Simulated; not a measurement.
# ReO6Sr2Zn, a composed functional: a self-consistent calculation at fixed positions

Program: an electronic-structure code (development build), plane waves with its own PAW datasets. The cell is strained, with displaced atoms. It was generated, and needn't be a real material.

## Input

Lengths are in Å, energies in eV and positions fractional. Keys for the starting density, mixing and convergence are left out.

```yaml
crystal:
  lattice:
    - [-0.029793, 5.902125, -0.099748]
    - [5.658971, -0.029793, 0.035856]
    - [2.788862, 3.007737, -4.161468]
  atoms:
    - { symbol: Re, position: [0.476285, 0.504647, 0.999591] }
    - { symbol: O, position: [0.237694, 0.22931, 0.488139] }
    - { symbol: O, position: [0.775459, 0.743621, 0.483687] }
    - { symbol: O, position: [0.230948, 0.287494, 0.013919] }
    - { symbol: O, position: [0.302252, 0.813479, 0.956591] }
    - { symbol: O, position: [0.786632, 0.687672, 0.994014] }
    - { symbol: O, position: [0.719932, 0.232965, 0.992694] }
    - { symbol: Sr, position: [0.73078, 0.217513, 0.523681] }
    - { symbol: Sr, position: [0.277374, 0.770396, 0.442744] }
    - { symbol: Zn, position: [0.960304, 0.988293, 0.029136] }
kpoints:
  mp_grid: { grid: [4, 4, 4], shift: [0.5, 0.0, 0.5] }
magnetization:
  spin_polarized: false
scf:
  occupations: { method: fermi_dirac }
  lower_state_search: "off"
hamiltonian:
  pseudopotentials: { kind: paw }
  xc:
    exchange: { pbe: { weight: 1.0, kappa: 1.207, mu: 0.2386 } }
    correlation: pbe
basis:
  ecutwfc: 420
```

## Result

- Free energy: -24785.3168 eV per cell, -2478.5317 eV per atom (its zero depends on the PAW datasets)
- Energy extrapolated to zero smearing: -24785.2304 eV per cell
- Valence electrons: 83
- k-points at the start of the run: 32
- Spin: not polarised

Electrons near each atom are the smooth valence density's integral over a sphere (radii in Å: Re 1.40, O 0.95, Sr 1.40, Zn 1.40). The spheres may overlap, only waves up to 11 Å⁻¹ are summed, and the values aren't ionic charges.

| Atom | Electrons |
|---|---|
| Re 1 | 13.97 |
| O 2 | 5.62 |
| O 3 | 5.66 |
| O 4 | 5.72 |
| O 5 | 5.67 |
| O 6 | 5.62 |
| O 7 | 5.66 |
| Sr 8 | 8.02 |
| Sr 9 | 8.01 |
| Zn 10 | 11.59 |

Long-wave Fourier components of the smooth valence density, as its integral over the cell times exp(-iG·r), in electrons:

| h k l | d, Å | Re | Im |
|---|---|---|---|
| 1 0 1 | 4.879 | -4.18 | -1.35 |
| 1 0 0 | 4.724 | -2.94 | 1.08 |
| 0 1 0 | 4.694 | 0.99 | 0.57 |
| 0 1 1 | 4.641 | -2.73 | -0.84 |
| 0 0 1 | 4.128 | 18.0 | -2.56 |
| 1 -1 0 | 4.104 | 16.1 | 0.94 |
| 1 1 1 | 4.063 | 17.1 | 1.98 |
| 1 -1 1 | 2.959 | 15.2 | -1.31 |
| 2 0 1 | 2.950 | 16.5 | 6.50 |
| 1 1 2 | 2.917 | 15.8 | 1.75 |
| 1 1 0 | 2.875 | 13.9 | 1.45 |
| 1 -1 -1 | 2.864 | 13.7 | 4.60 |
| 0 2 1 | 2.829 | 17.8 | 3.21 |
| 2 -1 1 | 2.529 | 6.28 | -0.98 |

This state isn't known to be the ground state.
